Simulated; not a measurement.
# O6Cu3LuBa2, LDA: a self-consistent calculation at fixed positions

Program: an electronic-structure code (development build), plane waves with its own PAW datasets. The cell is strained, with displaced atoms. It was generated, and needn't be a real material.

## Input

Lengths are in Å, energies in eV and positions fractional. Keys for the starting density, mixing and convergence are left out.

```yaml
crystal:
  lattice:
    - [3.827429, -0.000498, -0.000294]
    - [-0.000498, 3.827801, 0.001101]
    - [-0.000906, 0.003394, 11.805076]
  atoms:
    - { symbol: O, position: [0.991665, 0.006368, 0.161037] }
    - { symbol: O, position: [0.01915, 0.97737, 0.83696] }
    - { symbol: Cu, position: [0.03406, 0.055026, 0.376794] }
    - { symbol: Cu, position: [0.009739, 0.06128, 0.620621] }
    - { symbol: Lu, position: [0.480683, 0.485326, 0.508794] }
    - { symbol: Ba, position: [0.550774, 0.517301, 0.18904] }
    - { symbol: Ba, position: [0.472702, 0.482511, 0.806447] }
    - { symbol: Cu, position: [0.981208, 0.981959, 0.996963] }
    - { symbol: O, position: [0.976012, 0.438388, 0.384199] }
    - { symbol: O, position: [0.50199, 0.032747, 0.380705] }
    - { symbol: O, position: [0.020108, 0.479761, 0.628054] }
    - { symbol: O, position: [0.493905, 0.028834, 0.626368] }
kpoints:
  mp_grid: { grid: [5, 5, 2], shift: [0.0, 0.0, 0.0] }
magnetization:
  spin_polarized: false
scf:
  occupations: { method: fermi_dirac, width: 0.0141 }
  lower_state_search: "off"
hamiltonian:
  pseudopotentials: { kind: paw }
  xc: lda
basis:
  ecutwfc: 420
```

## Result

- Free energy: -49055.0058 eV per cell, -4087.9172 eV per atom (its zero depends on the PAW datasets)
- Energy extrapolated to zero smearing: -49055.0041 eV per cell
- Valence electrons: 138
- k-points at the start of the run: 26
- Spin: not polarised

Electrons near each atom are the smooth valence density's integral over a sphere (radii in Å: O 0.95, Cu 1.40, Lu 1.40, Ba 1.40). The spheres may overlap, only waves up to 11 Å⁻¹ are summed, and the values aren't ionic charges.

| Atom | Electrons |
|---|---|
| O 1 | 5.58 |
| O 2 | 5.58 |
| Cu 3 | 20.67 |
| Cu 4 | 20.09 |
| Lu 5 | 23.04 |
| Ba 6 | 7.40 |
| Ba 7 | 7.42 |
| Cu 8 | 18.75 |
| O 9 | 5.99 |
| O 10 | 5.68 |
| O 11 | 5.85 |
| O 12 | 5.69 |

Long-wave Fourier components of the smooth valence density, as its integral over the cell times exp(-iG·r), in electrons:

| h k l | d, Å | Re | Im |
|---|---|---|---|
| 0 0 1 | 11.805 | -36.5 | 2.13 |
| 0 0 2 | 5.902 | 25.6 | -2.17 |
| 0 0 3 | 3.935 | 11.9 | 2.84 |
| 0 1 0 | 3.828 | 26.6 | -15.3 |
| 1 0 0 | 3.827 | 28.3 | -4.45 |
| 0 1 1 | 3.642 | 15.0 | 13.6 |
| 1 0 -1 | 3.641 | 11.8 | 8.03 |
| 1 0 1 | 3.641 | 16.7 | 6.52 |
| 0 1 -1 | 3.641 | 15.6 | 16.5 |
| 0 1 2 | 3.212 | 0.03 | 2.27 |
| 1 0 -2 | 3.212 | -2.49 | -2.78 |
| 1 0 2 | 3.211 | 2.30 | 1.51 |
| 0 1 -2 | 3.211 | -0.51 | -3.92 |
| 0 0 4 | 2.951 | -19.8 | -1.54 |

This state isn't known to be the ground state.
